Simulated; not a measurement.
# ThAs, r2SCAN: a self-consistent calculation at fixed positions

Program: an electronic-structure code (development build), plane waves with its own PAW datasets. The cell is strained, with displaced atoms. It was generated, and needn't be a real material.

## Input

Lengths are in Å, energies in eV and positions fractional. Keys for the starting density, mixing and convergence are left out.

```yaml
crystal:
  lattice:
    - [0.023314, 3.085836, 3.116282]
    - [3.045141, 0.027215, 3.112381]
    - [2.997059, 3.033854, 0.075297]
  atoms:
    - { symbol: Th, position: [0.00703, 0.986752, 0.006906] }
    - { symbol: As, position: [0.499396, 0.502357, 0.506514] }
kpoints:
  mp_grid: { grid: [5, 5, 5], shift: [0.0, 0.0, 0.0] }
magnetization:
  spin_polarized: false
scf:
  occupations: { method: fermi_dirac, width: 0.022 }
  lower_state_search: "off"
hamiltonian:
  pseudopotentials: { kind: paw }
  xc: r2scan
basis:
  ecutwfc: 500
```

## Result

- Free energy: -18112.3059 eV per cell, -9056.1529 eV per atom (its zero depends on the PAW datasets)
- Energy extrapolated to zero smearing: -18112.3032 eV per cell
- Valence electrons: 27
- k-points at the start of the run: 63
- Spin: not polarised

Electrons near each atom are the smooth valence density's integral over a sphere (radii in Å: Th 1.40, As 1.40). The spheres may overlap, only waves up to 11 Å⁻¹ are summed, and the values aren't ionic charges.

| Atom | Electrons |
|---|---|
| Th 1 | 8.46 |
| As 2 | 14.32 |

Long-wave Fourier components of the smooth valence density, as its integral over the cell times exp(-iG·r), in electrons:

| h k l | d, Å | Re | Im |
|---|---|---|---|
| 1 1 1 | 3.562 | -6.13 | 0.57 |
| 1 0 0 | 3.526 | -6.17 | -0.27 |
| 0 1 0 | 3.521 | -6.18 | 0.59 |
| 0 0 1 | 3.447 | -6.19 | 0.24 |
| 1 1 0 | 3.075 | 14.2 | 0.04 |
| 1 0 1 | 3.045 | 14.1 | -0.72 |
| 0 1 1 | 3.009 | 13.9 | -0.41 |
| 2 1 1 | 2.193 | 9.38 | -0.45 |
| 1 2 1 | 2.176 | 9.26 | -0.40 |
| 1 -1 0 | 2.150 | 9.09 | -0.04 |
| 0 1 -1 | 2.136 | 9.03 | 0.38 |
| 1 1 2 | 2.131 | 8.95 | -0.77 |
| 1 0 -1 | 2.126 | 8.95 | 0.34 |
| 2 2 1 | 1.873 | -5.85 | 0.44 |

This state isn't known to be the ground state.
